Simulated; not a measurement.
# Eu2Cu2F4, PBE: a self-consistent calculation at fixed positions

Program: an electronic-structure code (development build), plane waves with its own PAW datasets. The cell is a known structure type with other elements put in, then strained and with its atoms displaced. It was generated, and needn't be a real material.

## Input

Lengths are in Å, energies in eV and positions fractional. Keys for the starting density, mixing and convergence are left out.

```yaml
crystal:
  lattice:
    - [4.43112, -0.052555, 0.068359]
    - [2.286215, -6.199184, 0.05002]
    - [-0.084784, 0.014613, -5.748177]
  atoms:
    - { symbol: Eu, position: [0.302973, 0.407417, 0.754844], spin: 7.0 }
    - { symbol: Eu, position: [0.705034, 0.599611, 0.251944], spin: 7.0 }
    - { symbol: Cu, position: [0.99058, 0.000198, 0.744493], spin: 1.0 }
    - { symbol: Cu, position: [0.015377, 0.998504, 0.234739], spin: 1.0 }
    - { symbol: F, position: [0.097531, 0.78718, 0.990497], spin: 0.0 }
    - { symbol: F, position: [0.883202, 0.211346, 0.490283], spin: 0.0 }
    - { symbol: F, position: [0.893731, 0.213687, 0.008238], spin: 0.0 }
    - { symbol: F, position: [0.098255, 0.794607, 0.498914], spin: 0.0 }
kpoints:
  mp_grid: { grid: [4, 3, 3], shift: [0.0, 0.5, 0.5] }
magnetization:
  spin_polarized: true
scf:
  occupations: { method: cold, width: 0.1752 }
hamiltonian:
  pseudopotentials: { kind: paw }
  xc: pbe
basis:
  ecutwfc: 420
```

## Result

- Free energy: -34017.3490 eV per cell, -4252.1686 eV per atom (its zero depends on the PAW datasets)
- Energy extrapolated to zero smearing: -34017.3553 eV per cell
- Valence electrons: 100
- k-points at the start of the run: 19
- Spin: collinear
- Total spin moment of the cell: about 15.2 μB

Electrons near each atom are the smooth valence density's integral over a sphere (radii in Å: Eu 1.40, Cu 1.40, F 0.96). The spheres may overlap, only waves up to 11 Å⁻¹ are summed, and the values aren't ionic charges. The spin moments are the program's own, from other spheres that don't overlap.

| Atom | Electrons | Spin moment, μB |
|---|---|---|
| Eu 1 | 14.75 | 6.89 |
| Eu 2 | 14.76 | 6.91 |
| Cu 3 | 19.03 | -0.02 |
| Cu 4 | 19.14 | -0.02 |
| F 5 | 6.73 | 0.01 |
| F 6 | 6.71 | 0.01 |
| F 7 | 6.73 | 0.01 |
| F 8 | 6.72 | 0.01 |

Long-wave Fourier components of the smooth valence density, as its integral over the cell times exp(-iG·r), in electrons:

| h k l | d, Å | Re | Im |
|---|---|---|---|
| 0 1 0 | 6.172 | 18.0 | 0.59 |
| 0 0 1 | 5.746 | 1.30 | -0.33 |
| 0 1 -1 | 4.215 | -12.6 | 0.10 |
| 1 1 0 | 4.200 | 44.9 | 0.48 |
| 0 1 1 | 4.196 | 13.4 | -0.55 |
| 1 0 0 | 4.138 | 44.6 | 0.42 |
| 1 1 -1 | 3.440 | 23.9 | -0.65 |
| 1 0 -1 | 3.401 | -17.5 | -0.22 |
| 1 1 1 | 3.343 | -22.6 | 0.88 |
| 1 0 1 | 3.317 | 19.3 | -1.51 |
| 0 2 0 | 3.086 | 17.1 | 0.34 |
| 1 2 0 | 3.050 | 35.9 | -1.60 |
| 1 -1 0 | 2.980 | 35.7 | -1.18 |
| 0 0 2 | 2.873 | -26.0 | -2.10 |

This state isn't known to be the ground state.
